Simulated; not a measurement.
# NiBe15S16, r2SCAN +U: a self-consistent calculation at fixed positions

Program: an electronic-structure code (development build), plane waves with its own PAW datasets. The cell is a crystal's, with a point defect. It was generated, and needn't be a real material.

## Input

Lengths are in Å, energies in eV and positions fractional. Keys for the starting density, mixing and convergence are left out.

```yaml
crystal:
  lattice:
    - [-4.90214555, 4.90214555, 4.90214555]
    - [4.90214555, -4.90214555, 4.90214555]
    - [4.90214555, 4.90214555, -4.90214555]
  atoms:
    - { symbol: Ni, position: [0.0, 0.0, 0.0], spin: 2.0 }
    - { symbol: Be, position: [0.0, 0.25, 0.75] }
    - { symbol: Be, position: [0.0, 0.5, 0.5] }
    - { symbol: Be, position: [0.0, 0.75, 0.25] }
    - { symbol: Be, position: [0.25, 0.0, 0.75] }
    - { symbol: Be, position: [0.25, 0.25, 0.5] }
    - { symbol: Be, position: [0.25, 0.5, 0.25] }
    - { symbol: Be, position: [0.25, 0.75, 0.0] }
    - { symbol: Be, position: [0.5, 0.0, 0.5] }
    - { symbol: Be, position: [0.5, 0.25, 0.25] }
    - { symbol: Be, position: [0.5, 0.5, 0.0] }
    - { symbol: Be, position: [0.5, 0.75, 0.75] }
    - { symbol: Be, position: [0.75, 0.0, 0.25] }
    - { symbol: Be, position: [0.75, 0.25, 0.0] }
    - { symbol: Be, position: [0.75, 0.5, 0.75] }
    - { symbol: Be, position: [0.75, 0.75, 0.5] }
    - { symbol: S, position: [0.25, 0.25, 0.25] }
    - { symbol: S, position: [0.25, 0.5, 0.0] }
    - { symbol: S, position: [0.25, 0.75, 0.75] }
    - { symbol: S, position: [0.25, 0.0, 0.5] }
    - { symbol: S, position: [0.5, 0.25, 0.0] }
    - { symbol: S, position: [0.5, 0.5, 0.75] }
    - { symbol: S, position: [0.5, 0.75, 0.5] }
    - { symbol: S, position: [0.5, 0.0, 0.25] }
    - { symbol: S, position: [0.75, 0.25, 0.75] }
    - { symbol: S, position: [0.75, 0.5, 0.5] }
    - { symbol: S, position: [0.75, 0.75, 0.25] }
    - { symbol: S, position: [0.75, 0.0, 0.0] }
    - { symbol: S, position: [0.0, 0.25, 0.5] }
    - { symbol: S, position: [0.0, 0.5, 0.25] }
    - { symbol: S, position: [0.0, 0.75, 0.0] }
    - { symbol: S, position: [0.0, 0.0, 0.75] }
kpoints:
  mp_grid: { grid: [3, 3, 3], shift: [0.0, 0.0, 0.0] }
magnetization:
  spin_polarized: true
scf:
  occupations: { method: fermi_dirac, width: 0.0106 }
hamiltonian:
  pseudopotentials: { kind: paw }
  xc: r2scan
  hubbard:
    projectors: all-electron-ortho-atomic
    sites: [{ species: Ni, l: d, u_eff: 4.51 }]
basis:
  ecutwfc: 500
```

## Result

- Free energy: -21773.6727 eV per cell, -680.4273 eV per atom (its zero depends on the PAW datasets)
- Energy extrapolated to zero smearing: -21773.6727 eV per cell
- Valence electrons: 144
- k-points at the start of the run: 14 (the crystal's symmetry wasn't imposed)
- Spin: collinear
- Total spin moment of the cell: about 2.0 μB

Electrons near each atom are the smooth valence density's integral over a sphere (radii in Å: Ni 1.38, Be 1.31, S 1.32). The spheres may overlap, only waves up to 11 Å⁻¹ are summed, and the values aren't ionic charges. The spin moments are the program's own, from other spheres that don't overlap.

| Atom | Electrons | Spin moment, μB |
|---|---|---|
| Ni 1 | 18.21 | 1.50 |
| Be 2 | 2.29 | 0.00 |
| Be 3 | 2.29 | 0.00 |
| Be 4 | 2.29 | 0.01 |
| Be 5 | 2.29 | 0.00 |
| Be 6 | 2.29 | 0.00 |
| Be 7 | 2.29 | 0.00 |
| Be 8 | 2.29 | 0.01 |
| Be 9 | 2.29 | 0.00 |
| Be 10 | 2.29 | 0.00 |
| Be 11 | 2.29 | 0.00 |
| Be 12 | 2.29 | 0.00 |
| Be 13 | 2.29 | 0.00 |
| Be 14 | 2.29 | 0.00 |
| Be 15 | 2.29 | 0.01 |
| Be 16 | 2.29 | 0.00 |
| S 17 | 5.69 | 0.04 |
| S 18 | 5.59 | 0.00 |
| S 19 | 5.59 | 0.00 |
| S 20 | 5.59 | 0.00 |
| S 21 | 5.59 | 0.00 |
| S 22 | 5.59 | 0.00 |
| S 23 | 5.59 | 0.00 |
| S 24 | 5.59 | 0.00 |
| S 25 | 5.59 | 0.00 |
| S 26 | 5.59 | 0.00 |
| S 27 | 5.59 | 0.00 |
| S 28 | 5.69 | 0.04 |
| S 29 | 5.59 | 0.00 |
| S 30 | 5.59 | 0.00 |
| S 31 | 5.70 | 0.02 |
| S 32 | 5.69 | 0.04 |

Eigenvalues of the Hubbard occupation matrices (spin up; spin down):

- Ni 1 3d: 0.99 0.99 0.99 0.99 0.99; 0.22 0.22 0.98 0.99 0.99

Long-wave Fourier components of the smooth valence density, as its integral over the cell times exp(-iG·r), in electrons:

| h k l | d, Å | Re | Im |
|---|---|---|---|
| 0 0 1 | 6.933 | 15.3 | 0.00 |
| 0 1 0 | 6.933 | 15.3 | -0.02 |
| 0 1 -1 | 6.933 | 15.3 | -0.02 |
| 1 0 0 | 6.933 | 15.3 | 0.00 |
| 1 0 -1 | 6.933 | 15.3 | 0.00 |
| 1 -1 0 | 6.933 | 15.3 | 0.02 |
| 1 1 -1 | 4.902 | 14.7 | -0.01 |
| 1 -1 1 | 4.902 | 14.7 | 0.01 |
| 1 -1 -1 | 4.902 | 14.7 | 0.01 |
| 0 2 -1 | 4.003 | 14.1 | -0.05 |
| 1 1 0 | 4.003 | 14.1 | 0.00 |
| 1 1 -2 | 4.003 | 14.1 | 0.00 |
| 2 0 -1 | 4.003 | 14.1 | -0.02 |
| 0 1 1 | 4.003 | 14.1 | 0.00 |

This state isn't known to be the ground state.
